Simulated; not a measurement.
# PtF2, PBE: a self-consistent calculation at fixed positions

Program: an electronic-structure code (development build), plane waves with its own PAW datasets. The cell is a known structure type with other elements put in, at an estimated volume. It was generated, and needn't be a real material.

## Input

Lengths are in Å, energies in eV and positions fractional. Keys for the starting density, mixing and convergence are left out.

```yaml
crystal:
  lattice:
    - [0.0, 2.673025, 2.673025]
    - [2.673025, 0.0, 2.673025]
    - [2.673025, 2.673025, 0.0]
  atoms:
    - { symbol: Pt, position: [0.0, 0.0, 0.0] }
    - { symbol: F, position: [0.25, 0.25, 0.25] }
    - { symbol: F, position: [0.75, 0.75, 0.75] }
kpoints:
  mp_grid: { grid: [6, 6, 6], shift: [0.0, 0.0, 0.0] }
magnetization:
  spin_polarized: false
scf:
  occupations: { method: fermi_dirac, width: 0.0694 }
  lower_state_search: "off"
hamiltonian:
  pseudopotentials: { kind: paw }
  xc: pbe
basis:
  ecutwfc: 420
```

## Result

- Free energy: -14135.1565 eV per cell, -4711.7188 eV per atom (its zero depends on the PAW datasets)
- Energy extrapolated to zero smearing: -14135.1149 eV per cell
- Valence electrons: 32
- k-points at the start of the run: 16
- Spin: not polarised

Electrons near each atom are the smooth valence density's integral over a sphere (radii in Å: Pt 1.40, F 0.96). The spheres may overlap, only waves up to 11 Å⁻¹ are summed, and the values aren't ionic charges.

| Atom | Electrons |
|---|---|
| Pt 1 | 16.51 |
| F 2 | 6.63 |
| F 3 | 6.63 |

Long-wave Fourier components of the smooth valence density, as its integral over the cell times exp(-iG·r), in electrons:

| h k l | d, Å | Re | Im |
|---|---|---|---|
| 0 0 1 | 3.087 | 11.1 | 0.00 |
| 0 1 0 | 3.087 | 11.1 | 0.00 |
| 1 0 0 | 3.087 | 11.1 | 0.00 |
| 1 1 1 | 3.087 | 11.1 | 0.00 |
| 0 1 1 | 2.673 | -0.45 | 0.00 |
| 1 0 1 | 2.673 | -0.45 | 0.00 |
| 1 1 0 | 2.673 | -0.45 | 0.00 |
| 0 1 -1 | 1.890 | 13.2 | 0.00 |
| 1 0 -1 | 1.890 | 13.2 | 0.00 |
| 1 1 2 | 1.890 | 13.2 | 0.00 |
| 1 2 1 | 1.890 | 13.2 | 0.00 |
| 1 -1 0 | 1.890 | 13.2 | 0.00 |
| 2 1 1 | 1.890 | 13.2 | 0.00 |
| 0 1 2 | 1.612 | 4.14 | 0.00 |

This state isn't known to be the ground state.
